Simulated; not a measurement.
# Cu, r2SCAN: a self-consistent calculation at fixed positions

Program: an electronic-structure code (development build), plane waves with its own PAW datasets. The cell is a slab in vacuum. It was generated, and needn't be a real material.

## Input

Lengths are in Å, energies in eV and positions fractional. Keys for the starting density, mixing and convergence are left out.

```yaml
crystal:
  lattice:
    - [2.610521, 0.0, 0.0]
    - [1.351145, 2.287334, 0.0]
    - [0.0, 0.0, 17.0]
  atoms:
    - { symbol: Cu, position: [0.25681, 0.109523, 0.5] }
kpoints:
  mp_grid: { grid: [8, 8, 1], shift: [0.5, 0.0, 0.0] }
magnetization:
  spin_polarized: false
scf:
  occupations: { method: fermi_dirac, width: 0.0529 }
  lower_state_search: "off"
hamiltonian:
  pseudopotentials: { kind: paw }
  xc: r2scan
efield:
  axis: 3
  dipole_correction: true
basis:
  ecutwfc: 500
```

## Result

- Free energy: -6630.1323 eV per cell, -6630.1323 eV per atom (its zero depends on the PAW datasets)
- Energy extrapolated to zero smearing: -6630.1283 eV per cell
- Valence electrons: 19
- k-points at the start of the run: 32
- Spin: not polarised

Electrons near each atom are the smooth valence density's integral over a sphere (radii in Å: Cu 1.40). The spheres may overlap, only waves up to 11 Å⁻¹ are summed, and the values aren't ionic charges.

| Atom | Electrons |
|---|---|
| Cu 1 | 18.27 |

Long-wave Fourier components of the smooth valence density, as its integral over the cell times exp(-iG·r), in electrons:

| h k l | d, Å | Re | Im |
|---|---|---|---|
| 0 0 1 | 17.000 | -18.8 | 0.00 |
| 0 0 2 | 8.500 | 18.3 | 0.00 |
| 0 0 3 | 5.667 | -17.5 | 0.00 |
| 0 0 4 | 4.250 | 16.5 | 0.00 |
| 0 0 5 | 3.400 | -15.4 | 0.00 |
| 0 0 6 | 2.833 | 14.3 | 0.00 |
| 0 0 7 | 2.429 | -13.1 | 0.00 |
| 0 1 0 | 2.287 | 9.68 | -7.97 |
| 1 1 0 | 2.287 | -8.37 | -9.33 |
| 0 1 1 | 2.267 | -9.64 | 7.92 |
| 0 1 -1 | 2.267 | -9.64 | 7.92 |
| 1 1 1 | 2.266 | 8.33 | 9.29 |
| 1 1 -1 | 2.266 | 8.33 | 9.29 |
| 1 0 0 | 2.248 | -0.53 | -12.4 |

This state isn't known to be the ground state.
